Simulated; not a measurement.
# Li6NBr3, r2SCAN: a self-consistent calculation at fixed positions

Program: an electronic-structure code (development build), plane waves with its own PAW datasets. The cell is disordered. It was generated, and needn't be a real material.

## Input

Lengths are in Å, energies in eV and positions fractional. Keys for the starting density, mixing and convergence are left out.

```yaml
crystal:
  lattice:
    - [4.976756, -0.546694, -0.008699]
    - [0.706353, 5.502612, -1.189642]
    - [1.099597, -0.541059, 6.814126]
  atoms:
    - { symbol: Li, position: [0.638463, 0.305769, 0.734364] }
    - { symbol: Li, position: [0.892631, 0.526587, 0.455042] }
    - { symbol: Li, position: [0.141829, 0.076736, 0.167144] }
    - { symbol: Li, position: [0.182239, 0.136363, 0.574008] }
    - { symbol: Li, position: [0.891605, 0.579167, 0.034051] }
    - { symbol: Li, position: [0.69424, 0.933624, 0.384502] }
    - { symbol: "N", position: [0.319705, 0.682438, 0.360869] }
    - { symbol: Br, position: [0.135466, 0.769047, 0.752005] }
    - { symbol: Br, position: [0.624014, 0.258647, 0.183521] }
    - { symbol: Br, position: [0.596116, 0.895481, 0.862448] }
kpoints:
  mp_grid: { grid: [4, 4, 3], shift: [0.5, 0.5, 0.0] }
magnetization:
  spin_polarized: false
scf:
  occupations: { method: cold, width: 0.0143 }
  lower_state_search: "off"
hamiltonian:
  pseudopotentials: { kind: paw }
  xc: r2scan
basis:
  ecutwfc: 500
```

## Result

- Free energy: -9992.7579 eV per cell, -999.2758 eV per atom (its zero depends on the PAW datasets)
- Energy extrapolated to zero smearing: -9992.7580 eV per cell
- Valence electrons: 44
- k-points at the start of the run: 24
- Spin: not polarised

Electrons near each atom are the smooth valence density's integral over a sphere (radii in Å: Li 1.40, N 1.02, Br 1.40). The spheres may overlap, only waves up to 11 Å⁻¹ are summed, and the values aren't ionic charges.

| Atom | Electrons |
|---|---|
| Li 1 | 2.46 |
| Li 2 | 2.60 |
| Li 3 | 2.49 |
| Li 4 | 2.50 |
| Li 5 | 2.49 |
| Li 6 | 2.59 |
| N 7 | 4.35 |
| Br 8 | 6.18 |
| Br 9 | 6.18 |
| Br 10 | 6.26 |

Long-wave Fourier components of the smooth valence density, as its integral over the cell times exp(-iG·r), in electrons:

| h k l | d, Å | Re | Im |
|---|---|---|---|
| 0 0 1 | 6.577 | -0.09 | -0.25 |
| 0 1 0 | 5.464 | 3.40 | 4.98 |
| 1 0 0 | 4.928 | -2.53 | 1.49 |
| 0 1 -1 | 4.901 | 8.01 | -4.40 |
| 1 0 1 | 4.325 | -0.99 | 6.78 |
| 1 1 0 | 3.783 | 2.78 | 1.60 |
| 0 1 1 | 3.737 | -2.40 | 1.30 |
| 1 0 -1 | 3.648 | -2.34 | 2.30 |
| 1 -1 1 | 3.609 | 1.06 | -2.76 |
| 1 -1 0 | 3.547 | -8.14 | -3.24 |
| 1 1 -1 | 3.355 | -1.45 | 3.28 |
| 0 0 2 | 3.288 | -4.86 | 3.21 |
| 0 1 -2 | 3.227 | 7.84 | 0.00 |
| 1 1 1 | 3.208 | -2.62 | -1.08 |

This state isn't known to be the ground state.
